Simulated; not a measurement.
# Ag2P2K4, HSE06: a self-consistent calculation at fixed positions

Program: an electronic-structure code (development build), plane waves with its own PAW datasets. The cell is a known structure type with other elements put in, at an estimated volume. It was generated, and needn't be a real material.

## Input

Lengths are in Å, energies in eV and positions fractional. Keys for the starting density, mixing and convergence are left out.

```yaml
crystal:
  lattice:
    - [4.956453, 3.745067, 0.0]
    - [4.956453, -3.745067, 0.0]
    - [0.0, 0.0, -6.247349]
  atoms:
    - { symbol: Ag, position: [0.5, 0.5, 0.0] }
    - { symbol: Ag, position: [0.5, 0.5, 0.5] }
    - { symbol: P, position: [0.25211, 0.74789, 0.75] }
    - { symbol: P, position: [0.74789, 0.25211, 0.25] }
    - { symbol: K, position: [0.68271, 0.97299, 0.75] }
    - { symbol: K, position: [0.31729, 0.02701, 0.25] }
    - { symbol: K, position: [0.97299, 0.68271, 0.25] }
    - { symbol: K, position: [0.02701, 0.31729, 0.75] }
kpoints:
  mp_grid: { grid: [2, 2, 2], shift: [0, 0, 0] }
magnetization:
  spin_polarized: false
scf:
  occupations: { method: methfessel_paxton, width: 0.1996 }
hamiltonian:
  pseudopotentials: { kind: paw }
  xc: hse06
basis:
  ecutwfc: 420
```

## Result

The hybrid ran on the mesh above. Its free energy and density were then corrected to a 3×3×3 mesh, by adding the change that a PBE run showed between the two meshes.

- Free energy: -22857.5281 eV per cell, -2857.1910 eV per atom (its zero depends on the PAW datasets)
- Valence electrons: 84
- k-points at the start of the run: 6
- Spin: not polarised

Electrons near each atom are the smooth valence density's integral over a sphere (radii in Å: Ag 1.40, P 1.39, K 1.40). The spheres may overlap, only waves up to 11 Å⁻¹ are summed, and the values aren't ionic charges.

| Atom | Electrons |
|---|---|
| Ag 1 | 18.18 |
| Ag 2 | 18.18 |
| P 3 | 4.47 |
| P 4 | 4.47 |
| K 5 | 7.84 |
| K 6 | 7.84 |
| K 7 | 7.84 |
| K 8 | 7.84 |

Long-wave Fourier components of the smooth valence density, as its integral over the cell times exp(-iG·r), in electrons:

| h k l | d, Å | Re | Im |
|---|---|---|---|
| 1 0 0 | 5.976 | -25.5 | 0.00 |
| 0 1 0 | 5.976 | -25.5 | 0.00 |
| 1 1 0 | 4.957 | 24.4 | 0.00 |
| 0 1 1 | 4.318 | 3.04 | 0.00 |
| 0 1 -1 | 4.318 | -3.04 | 0.00 |
| 1 0 1 | 4.318 | -3.04 | 0.00 |
| 1 0 -1 | 4.318 | 3.04 | 0.00 |
| 1 -1 0 | 3.745 | 17.3 | 0.00 |
| 1 -1 1 | 3.212 | -20.7 | 0.00 |
| 1 -1 -1 | 3.212 | 20.7 | 0.00 |
| 0 0 2 | 3.124 | 1.14 | 0.00 |
| 1 2 0 | 3.023 | -37.8 | 0.00 |
| 2 1 0 | 3.023 | -37.8 | 0.00 |
| 2 0 0 | 2.988 | 24.6 | 0.00 |

This state isn't known to be the ground state.
